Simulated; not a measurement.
# Sn4P2Nb10, PBE: a self-consistent calculation at fixed positions

Program: an electronic-structure code (development build), plane waves with its own PAW datasets. The cell is a known structure type with other elements put in, then strained and with its atoms displaced. It was generated, and needn't be a real material.

## Input

Lengths are in Å, energies in eV and positions fractional. Keys for the starting density, mixing and convergence are left out.

```yaml
crystal:
  lattice:
    - [-0.037023, 0.026297, 5.359098]
    - [5.450998, -5.567787, 2.61481]
    - [5.404923, 5.484688, -2.690516]
  atoms:
    - { symbol: Sn, position: [0.665992, 0.506779, 0.862633] }
    - { symbol: Sn, position: [0.172537, 0.15736, 0.507724] }
    - { symbol: Sn, position: [0.375694, 0.486747, 0.165295] }
    - { symbol: Sn, position: [0.812466, 0.838163, 0.497992] }
    - { symbol: P, position: [0.211992, 0.022203, 0.0054] }
    - { symbol: P, position: [0.74514, 0.004748, 0.000896] }
    - { symbol: Nb, position: [0.739393, 0.512559, 0.50457] }
    - { symbol: Nb, position: [0.261595, 0.490965, 0.504055] }
    - { symbol: Nb, position: [0.219372, 0.857055, 0.304915] }
    - { symbol: Nb, position: [0.096861, 0.727215, 0.872066] }
    - { symbol: Nb, position: [0.749552, 0.15567, 0.70293] }
    - { symbol: Nb, position: [0.920754, 0.307538, 0.17824] }
    - { symbol: Nb, position: [0.296314, 0.301592, 0.864035] }
    - { symbol: Nb, position: [0.436253, 0.848351, 0.714844] }
    - { symbol: Nb, position: [0.716192, 0.7022, 0.145235] }
    - { symbol: Nb, position: [0.573933, 0.14674, 0.276973] }
kpoints:
  mp_grid: { grid: [4, 3, 3], shift: [0.0, 0.5, 0.0] }
magnetization:
  spin_polarized: false
scf:
  occupations: { method: fermi_dirac }
  lower_state_search: "off"
hamiltonian:
  pseudopotentials: { kind: paw }
  xc: pbe
basis:
  ecutwfc: 420
```

## Result

- Free energy: -71133.1587 eV per cell, -4445.8224 eV per atom (its zero depends on the PAW datasets)
- Energy extrapolated to zero smearing: -71132.9619 eV per cell
- Valence electrons: 196
- k-points at the start of the run: 19
- Spin: not polarised

Electrons near each atom are the smooth valence density's integral over a sphere (radii in Å: Sn 1.40, P 1.39, Nb 1.40). The spheres may overlap, only waves up to 11 Å⁻¹ are summed, and the values aren't ionic charges.

| Atom | Electrons |
|---|---|
| Sn 1 | 12.52 |
| Sn 2 | 12.50 |
| Sn 3 | 12.58 |
| Sn 4 | 12.46 |
| P 5 | 4.52 |
| P 6 | 4.55 |
| Nb 7 | 11.32 |
| Nb 8 | 11.28 |
| Nb 9 | 11.13 |
| Nb 10 | 11.15 |
| Nb 11 | 11.13 |
| Nb 12 | 11.25 |
| Nb 13 | 11.18 |
| Nb 14 | 11.14 |
| Nb 15 | 11.21 |
| Nb 16 | 11.20 |

Long-wave Fourier components of the smooth valence density, as its integral over the cell times exp(-iG·r), in electrons:

| h k l | d, Å | Re | Im |
|---|---|---|---|
| 0 1 0 | 7.812 | -11.9 | -0.40 |
| 0 0 1 | 7.695 | -9.43 | -2.85 |
| 0 1 -1 | 5.539 | -8.70 | -1.41 |
| 0 1 1 | 5.427 | -12.8 | 2.66 |
| 1 0 0 | 4.842 | -8.99 | 2.35 |
| 1 0 -1 | 4.831 | -5.01 | 2.02 |
| 1 1 -1 | 4.806 | 6.31 | 2.15 |
| 1 1 0 | 4.779 | 3.03 | -1.13 |
| 0 2 0 | 3.906 | -5.46 | 3.16 |
| 0 0 2 | 3.848 | -2.73 | 1.19 |
| 1 -1 0 | 3.669 | 12.3 | -3.23 |
| 1 -1 -1 | 3.648 | -4.68 | -2.46 |
| 1 0 1 | 3.622 | -6.38 | -1.19 |
| 1 2 -1 | 3.615 | 8.19 | 2.10 |

This state isn't known to be the ground state.
